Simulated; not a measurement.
# Na3SO4F, r2SCAN: a self-consistent calculation at fixed positions

Program: an electronic-structure code (development build), plane waves with its own PAW datasets. The cell matches entry 9000296 of the Crystallography Open Database, at 1.027 times its volume per atom.

## Input

Lengths are in Å, energies in eV and positions fractional. Keys for the starting density, mixing and convergence are left out.

```yaml
crystal:
  lattice:
    - [4.889222, 0.0, 0.0]
    - [-0.153578, 4.886811, 0.0]
    - [-0.153578, -0.158481, 4.884238]
  atoms:
    - { symbol: Na, position: [0.5, 0.5, 0.0] }
    - { symbol: Na, position: [0.0, 0.5, 0.5] }
    - { symbol: Na, position: [0.5, 0.0, 0.5] }
    - { symbol: S, position: [0.496, 0.496, 0.496] }
    - { symbol: O, position: [0.315, 0.315, 0.315] }
    - { symbol: O, position: [0.671, 0.671, 0.325] }
    - { symbol: O, position: [0.325, 0.671, 0.671] }
    - { symbol: O, position: [0.671, 0.325, 0.671] }
    - { symbol: F, position: [0.0, 0.0, 0.0] }
kpoints:
  mp_grid: { grid: [4, 4, 4], shift: [0.5, 0.5, 0.5] }
magnetization:
  spin_polarized: false
scf:
  occupations: { method: fermi_dirac }
  lower_state_search: "off"
hamiltonian:
  pseudopotentials: { kind: paw }
  xc: r2scan
basis:
  ecutwfc: 500
```

## Result

- Free energy: -8454.9220 eV per cell, -939.4358 eV per atom (its zero depends on the PAW datasets)
- Energy extrapolated to zero smearing: -8454.9220 eV per cell
- Valence electrons: 64
- k-points at the start of the run: 10
- Spin: not polarised

Electrons near each atom are the smooth valence density's integral over a sphere (radii in Å: Na 1.40, S 1.32, O 0.95, F 0.96). The spheres may overlap, only waves up to 11 Å⁻¹ are summed, and the values aren't ionic charges.

| Atom | Electrons |
|---|---|
| Na 1 | 9.34 |
| Na 2 | 9.34 |
| Na 3 | 9.34 |
| S 4 | 10.32 |
| O 5 | 6.03 |
| O 6 | 6.05 |
| O 7 | 6.05 |
| O 8 | 6.05 |
| F 9 | 6.65 |

Long-wave Fourier components of the smooth valence density, as the integral over the cell of the density times exp(-iG·r), in electrons:

| h k l | d, Å | Re | Im |
|---|---|---|---|
| 0 0 1 | 4.884 | -14.8 | -0.36 |
| 0 1 0 | 4.884 | -14.8 | -0.36 |
| 1 0 0 | 4.884 | -14.8 | -0.36 |
| 1 -1 0 | 3.511 | 6.17 | 0.00 |
| 0 1 -1 | 3.511 | 6.17 | 0.00 |
| 1 0 -1 | 3.511 | 6.17 | 0.00 |
| 1 0 1 | 3.399 | 5.51 | -0.14 |
| 0 1 1 | 3.399 | 5.51 | -0.14 |
| 1 1 0 | 3.399 | 5.51 | -0.14 |
| 1 1 -1 | 2.851 | 21.7 | -12.4 |
| 1 -1 1 | 2.851 | 21.7 | -12.4 |
| 1 -1 -1 | 2.851 | 21.7 | 12.4 |
| 1 1 1 | 2.733 | 20.3 | 12.4 |
| 0 0 2 | 2.442 | 15.5 | -0.44 |

This state isn't known to be the ground state.
